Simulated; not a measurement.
# Bi2Hg2Br2S4, PBE: a self-consistent calculation at fixed positions

Program: an electronic-structure code (development build), plane waves with its own PAW datasets. The cell is a known structure type with other elements put in, at an estimated volume. It was generated, and needn't be a real material.

## Input

Lengths are in Å, energies in eV and positions fractional. Keys for the starting density, mixing and convergence are left out.

```yaml
crystal:
  lattice:
    - [0.0, 4.065516, 0.0]
    - [6.57505, -2.032758, 0.0]
    - [0.181357, 0.0, -9.710148]
  atoms:
    - { symbol: Bi, position: [0.28313, 0.56626, 0.30409] }
    - { symbol: Bi, position: [0.71687, 0.43374, 0.69591] }
    - { symbol: Hg, position: [0.0, 0.0, 0.5] }
    - { symbol: Hg, position: [0.0, 0.0, 0.0] }
    - { symbol: Br, position: [0.63792, 0.27584, 0.0724] }
    - { symbol: Br, position: [0.36208, 0.72416, 0.9276] }
    - { symbol: S, position: [0.9196, 0.8392, 0.2559] }
    - { symbol: S, position: [0.0804, 0.1608, 0.7441] }
    - { symbol: S, position: [0.3567, 0.7134, 0.5534] }
    - { symbol: S, position: [0.6433, 0.2866, 0.4466] }
kpoints:
  mp_grid: { grid: [5, 3, 2], shift: [0.0, 0.0, 0.5] }
magnetization:
  spin_polarized: false
scf:
  occupations: { method: fermi_dirac }
  lower_state_search: "off"
hamiltonian:
  pseudopotentials: { kind: paw }
  xc: pbe
basis:
  ecutwfc: 420
```

## Result

- Free energy: -61597.8452 eV per cell, -6159.7845 eV per atom (its zero depends on the PAW datasets)
- Energy extrapolated to zero smearing: -61597.8449 eV per cell
- Valence electrons: 108
- k-points at the start of the run: 15
- Spin: not polarised

Electrons near each atom are the smooth valence density's integral over a sphere (radii in Å: Bi 1.40, Hg 1.40, Br 1.40, S 1.32). The spheres may overlap, only waves up to 11 Å⁻¹ are summed, and the values aren't ionic charges.

| Atom | Electrons |
|---|---|
| Bi 1 | 12.62 |
| Bi 2 | 12.62 |
| Hg 3 | 18.48 |
| Hg 4 | 18.45 |
| Br 5 | 6.04 |
| Br 6 | 6.04 |
| S 7 | 5.25 |
| S 8 | 5.25 |
| S 9 | 5.23 |
| S 10 | 5.23 |

Long-wave Fourier components of the smooth valence density, as the integral over the cell of the density times exp(-iG·r), in electrons:

| h k l | d, Å | Re | Im |
|---|---|---|---|
| 0 0 1 | 9.710 | -8.55 | 0.00 |
| 0 1 0 | 6.574 | 13.7 | 0.00 |
| 0 1 1 | 5.492 | 16.8 | 0.00 |
| 0 1 -1 | 5.397 | -1.77 | 0.00 |
| 0 0 2 | 4.855 | 19.7 | 0.00 |
| 0 1 2 | 3.941 | 30.2 | 0.00 |
| 1 0 0 | 3.884 | 22.0 | 0.00 |
| 1 -1 0 | 3.884 | 22.0 | 0.00 |
| 0 1 -2 | 3.871 | 44.8 | 0.00 |
| 1 0 1 | 3.613 | -8.86 | 0.00 |
| 1 -1 -1 | 3.613 | -8.86 | 0.00 |
| 1 0 -1 | 3.599 | 10.0 | 0.00 |
| 1 -1 1 | 3.599 | 10.0 | 0.00 |
| 0 2 0 | 3.287 | 23.9 | 0.00 |

This state isn't known to be the ground state.
